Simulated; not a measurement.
# O4Ag2Cu2, r2SCAN +U: a self-consistent calculation at fixed positions

Program: an electronic-structure code (development build), plane waves with its own PAW datasets. The cell matches entry 1509289 of the Crystallography Open Database, at 0.979 times its volume per atom.

## Input

Lengths are in Å, energies in eV and positions fractional. Keys for the starting density, mixing and convergence are left out.

```yaml
crystal:
  lattice:
    - [6.03286532, 0.0, 0.0]
    - [4.81720662, -1.3945217, -5.54649063]
    - [4.81720662, 1.3945217, -5.54649063]
  atoms:
    - { symbol: O, position: [0.4952, 0.6505, 0.6505] }
    - { symbol: O, position: [0.9952, 0.1505, 0.1505] }
    - { symbol: O, position: [0.0048, 0.8495, 0.8495] }
    - { symbol: O, position: [0.5048, 0.3495, 0.3495] }
    - { symbol: Ag, position: [0.0, 0.0, 0.0] }
    - { symbol: Ag, position: [0.5, 0.5, 0.5] }
    - { symbol: Cu, position: [0.25, 0.25, 0.25], spin: 1.0 }
    - { symbol: Cu, position: [0.75, 0.75, 0.75], spin: 1.0 }
kpoints:
  mp_grid: { grid: [4, 7, 7], shift: [0.5, 0.0, 0.0] }
magnetization:
  spin_polarized: true
scf:
  occupations: { method: gaussian, width: 0.0158 }
  lower_state_search: "off"
hamiltonian:
  pseudopotentials: { kind: paw }
  xc: r2scan
  hubbard:
    projectors: all-electron-ortho-atomic
    sites: [{ species: Cu, l: d, u_eff: 2.94 }]
basis:
  ecutwfc: 500
```

## Result

- Free energy: -30736.5490 eV per cell, -3842.0686 eV per atom (its zero depends on the PAW datasets)
- Energy extrapolated to zero smearing: -30736.5490 eV per cell
- Valence electrons: 100
- k-points at the start of the run: 56
- Spin: collinear, with every site's spin moment under 0.01 μB

Electrons near each atom are the smooth valence density's integral over a sphere (radii in Å: O 0.95, Ag 1.40, Cu 1.40). The spheres may overlap, only waves up to 11 Å⁻¹ are summed, and the values aren't ionic charges.

| Atom | Electrons |
|---|---|
| O 1 | 5.64 |
| O 2 | 5.64 |
| O 3 | 5.64 |
| O 4 | 5.64 |
| Ag 5 | 18.03 |
| Ag 6 | 18.03 |
| Cu 7 | 19.66 |
| Cu 8 | 19.66 |

Long-wave Fourier components of the smooth valence density, as its integral over the cell times exp(-iG·r), in electrons:

| h k l | d, Å | Re | Im |
|---|---|---|---|
| 0 1 1 | 5.546 | -8.28 | 0.00 |
| 2 2 2 | 2.946 | -18.1 | 0.00 |
| 2 1 1 | 2.869 | 48.2 | 0.00 |
| 0 2 2 | 2.773 | 38.1 | 0.00 |
| 1 0 1 | 2.508 | 4.78 | 0.00 |
| 1 1 0 | 2.508 | 4.78 | 0.00 |
| 1 1 2 | 2.411 | 32.7 | 0.00 |
| 1 2 1 | 2.411 | 32.7 | 0.00 |
| 2 3 3 | 2.398 | 58.2 | 0.00 |
| 2 0 0 | 2.277 | 8.86 | 0.00 |
| 1 0 -1 | 2.178 | 50.6 | 0.00 |
| 1 -1 0 | 2.178 | 50.6 | 0.00 |
| 1 2 3 | 1.999 | -6.00 | 0.00 |
| 1 3 2 | 1.999 | -6.00 | 0.00 |

This state isn't known to be the ground state.
